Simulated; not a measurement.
# NbRh3, PBE: a self-consistent calculation at fixed positions

Program: an electronic-structure code (development build), plane waves with its own PAW datasets. The cell matches entry 1539040 of the Crystallography Open Database, at 1.009 times its volume per atom.

## Input

Lengths are in Å, energies in eV and positions fractional. Keys for the starting density, mixing and convergence are left out.

```yaml
crystal:
  lattice:
    - [3.86903896, 0.0, 0.0]
    - [0.0, 3.86903896, 0.0]
    - [0.0, 0.0, 3.86903896]
  atoms:
    - { symbol: Nb, position: [0.0, 0.0, 0.0] }
    - { symbol: Rh, position: [0.0, 0.5, 0.5] }
    - { symbol: Rh, position: [0.5, 0.0, 0.5] }
    - { symbol: Rh, position: [0.5, 0.5, 0.0] }
kpoints:
  mp_grid: { grid: [5, 5, 5], shift: [0.0, 0.0, 0.0] }
magnetization:
  spin_polarized: false
scf:
  occupations: { method: fermi_dirac }
  lower_state_search: "off"
hamiltonian:
  pseudopotentials: { kind: paw }
  xc: pbe
basis:
  ecutwfc: 420
```

## Result

- Free energy: -23763.0937 eV per cell, -5940.7734 eV per atom (its zero depends on the PAW datasets)
- Energy extrapolated to zero smearing: -23763.0476 eV per cell
- Valence electrons: 64
- k-points at the start of the run: 10
- Spin: not polarised

Electrons near each atom are the smooth valence density's integral over a sphere (radii in Å: Nb 1.40, Rh 1.40). The spheres may overlap, only waves up to 11 Å⁻¹ are summed, and the values aren't ionic charges.

| Atom | Electrons |
|---|---|
| Nb 1 | 11.46 |
| Rh 2 | 16.50 |
| Rh 3 | 16.50 |
| Rh 4 | 16.50 |

Long-wave Fourier components of the smooth valence density, as its integral over the cell times exp(-iG·r), in electrons:

| h k l | d, Å | Re | Im |
|---|---|---|---|
| 0 0 1 | 3.869 | -4.21 | 0.00 |
| 0 1 0 | 3.869 | -4.21 | 0.00 |
| 1 0 0 | 3.869 | -4.21 | 0.00 |
| 0 1 1 | 2.736 | -3.80 | 0.00 |
| 0 1 -1 | 2.736 | -3.80 | 0.00 |
| 1 0 1 | 2.736 | -3.80 | 0.00 |
| 1 0 -1 | 2.736 | -3.80 | 0.00 |
| 1 1 0 | 2.736 | -3.80 | 0.00 |
| 1 -1 0 | 2.736 | -3.80 | 0.00 |
| 1 1 1 | 2.234 | 27.8 | 0.00 |
| 1 1 -1 | 2.234 | 27.8 | 0.00 |
| 1 -1 1 | 2.234 | 27.8 | 0.00 |
| 1 -1 -1 | 2.234 | 27.8 | 0.00 |
| 0 0 2 | 1.935 | 22.3 | 0.00 |

This state isn't known to be the ground state.
